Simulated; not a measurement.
# Rb2Br6W, a composed functional: a self-consistent calculation at fixed positions

Program: an electronic-structure code (development build), plane waves with its own PAW datasets. The cell is a slab in vacuum. It was generated, and needn't be a real material.

## Input

Lengths are in Å, energies in eV and positions fractional. Keys for the starting density, mixing and convergence are left out.

```yaml
crystal:
  lattice:
    - [7.540752, 0.0, 0.0]
    - [3.752578, -6.473211, 0.0]
    - [0.0, 0.0, 20.18110434]
  atoms:
    - { symbol: Rb, position: [0.50034, 0.50312, 0.57808155] }
    - { symbol: Rb, position: [0.834091, 0.843319, 0.42118607] }
    - { symbol: Br, position: [0.013999, 0.514947, 0.57881393] }
    - { symbol: Br, position: [0.319202, 0.34644, 0.42639123] }
    - { symbol: Br, position: [0.342153, 0.826662, 0.4261334] }
    - { symbol: Br, position: [0.00924, 0.013798, 0.57328556] }
    - { symbol: Br, position: [0.518198, 0.986024, 0.57848698] }
    - { symbol: Br, position: [0.856826, 0.306818, 0.43865398] }
    - { symbol: W, position: [0.138556, 0.165556, 0.51087132] }
kpoints:
  mp_grid: { grid: [3, 3, 1], shift: [0.5, 0.0, 0.0] }
magnetization:
  spin_polarized: true
scf:
  occupations: { method: fermi_dirac }
hamiltonian:
  pseudopotentials: { kind: paw }
  xc: { exchange: r2scan, correlation: pbe }
efield:
  axis: 3
  dipole_correction: true
basis:
  ecutwfc: 500
```

## Result

- Free energy: -33714.8541 eV per cell, -3746.0949 eV per atom (its zero depends on the PAW datasets)
- Energy extrapolated to zero smearing: -33714.8268 eV per cell
- Valence electrons: 74
- k-points at the start of the run: 5
- Spin: collinear
- Total spin moment of the cell: about 2.0 μB

Electrons near each atom are the smooth valence density's integral over a sphere (radii in Å: Rb 1.40, Br 1.40, W 1.40). The spheres may overlap, only waves up to 11 Å⁻¹ are summed, and the values aren't ionic charges. The spin moments are the program's own, from other spheres that don't overlap.

| Atom | Electrons | Spin moment, μB |
|---|---|---|
| Rb 1 | 7.45 | 0.00 |
| Rb 2 | 7.44 | 0.00 |
| Br 3 | 6.11 | 0.01 |
| Br 4 | 6.09 | -0.01 |
| Br 5 | 6.09 | 0.00 |
| Br 6 | 6.36 | 0.03 |
| Br 7 | 6.10 | 0.00 |
| Br 8 | 6.26 | 0.03 |
| W 9 | 12.27 | 1.09 |

Long-wave Fourier components of the smooth valence density, as its integral over the cell times exp(-iG·r), in electrons:

| h k l | d, Å | Re | Im |
|---|---|---|---|
| 0 0 1 | 20.181 | -66.2 | 1.72 |
| 0 0 2 | 10.091 | 45.6 | -2.77 |
| 0 0 3 | 6.727 | -19.8 | 2.86 |
| 1 0 0 | 6.524 | 7.62 | -8.88 |
| 1 1 0 | 6.508 | -3.13 | -9.49 |
| 0 1 0 | 6.473 | 5.85 | -8.59 |
| 1 0 1 | 6.207 | -7.00 | 7.84 |
| 1 0 -1 | 6.207 | -8.23 | 9.38 |
| 1 1 1 | 6.194 | 4.62 | 10.1 |
| 1 1 -1 | 6.194 | 1.12 | 9.30 |
| 0 1 1 | 6.164 | -4.45 | 7.60 |
| 0 1 -1 | 6.164 | -6.96 | 10.0 |
| 1 0 2 | 5.479 | 6.26 | -6.66 |
| 1 0 -2 | 5.479 | 8.87 | -9.19 |

This state isn't known to be the ground state.
